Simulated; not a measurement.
# RuSi2Pd2, r2SCAN: a self-consistent calculation at fixed positions

Program: an electronic-structure code (development build), plane waves with its own PAW datasets. The cell is a known structure type with other elements put in, then strained and with its atoms displaced. It was generated, and needn't be a real material.

## Input

Lengths are in Å, energies in eV and positions fractional. Keys for the starting density, mixing and convergence are left out.

```yaml
crystal:
  lattice:
    - [-0.051148, 3.83951, 0.01731]
    - [3.860335, -0.051148, 0.003617]
    - [1.900306, 1.873665, -4.561601]
  atoms:
    - { symbol: Ru, position: [0.912022, 0.987489, 0.973751] }
    - { symbol: Si, position: [0.474948, 0.331448, 0.243682] }
    - { symbol: Si, position: [0.663704, 0.662426, 0.713195] }
    - { symbol: Pd, position: [0.762727, 0.261279, 0.479336] }
    - { symbol: Pd, position: [0.278236, 0.71949, 0.502516] }
kpoints:
  mp_grid: { grid: [5, 5, 4], shift: [0.5, 0.5, 0.0] }
magnetization:
  spin_polarized: false
scf:
  occupations: { method: gaussian, width: 0.0243 }
  lower_state_search: "off"
hamiltonian:
  pseudopotentials: { kind: paw }
  xc: r2scan
basis:
  ecutwfc: 500
```

## Result

- Free energy: -21137.7922 eV per cell, -4227.5584 eV per atom (its zero depends on the PAW datasets)
- Energy extrapolated to zero smearing: -21137.7919 eV per cell
- Valence electrons: 60
- k-points at the start of the run: 51
- Spin: not polarised

Electrons near each atom are the smooth valence density's integral over a sphere (radii in Å: Ru 1.40, Si 1.40, Pd 1.40). The spheres may overlap, only waves up to 11 Å⁻¹ are summed, and the values aren't ionic charges.

| Atom | Electrons |
|---|---|
| Ru 1 | 15.11 |
| Si 2 | 5.18 |
| Si 3 | 4.77 |
| Pd 4 | 18.36 |
| Pd 5 | 18.22 |

Long-wave Fourier components of the smooth valence density, as its integral over the cell times exp(-iG·r), in electrons:

| h k l | d, Å | Re | Im |
|---|---|---|---|
| 0 0 1 | 4.572 | -17.2 | 0.36 |
| 0 1 0 | 3.558 | 6.05 | 0.64 |
| 0 1 1 | 3.553 | 9.71 | 2.47 |
| 1 0 0 | 3.551 | 5.69 | 7.22 |
| 1 0 1 | 3.528 | 10.1 | 7.55 |
| 1 -1 0 | 2.758 | -11.8 | 7.44 |
| 1 1 1 | 2.686 | -13.8 | 5.99 |
| 1 0 -1 | 2.397 | 7.06 | 2.68 |
| 0 1 -1 | 2.394 | 12.2 | -0.71 |
| 0 1 2 | 2.390 | 7.84 | 3.22 |
| 1 0 2 | 2.377 | 1.79 | 5.72 |
| 1 -1 -1 | 2.367 | 25.1 | -2.36 |
| 1 -1 1 | 2.357 | 23.1 | 2.30 |
| 1 1 0 | 2.324 | 23.8 | 3.13 |

This state isn't known to be the ground state.
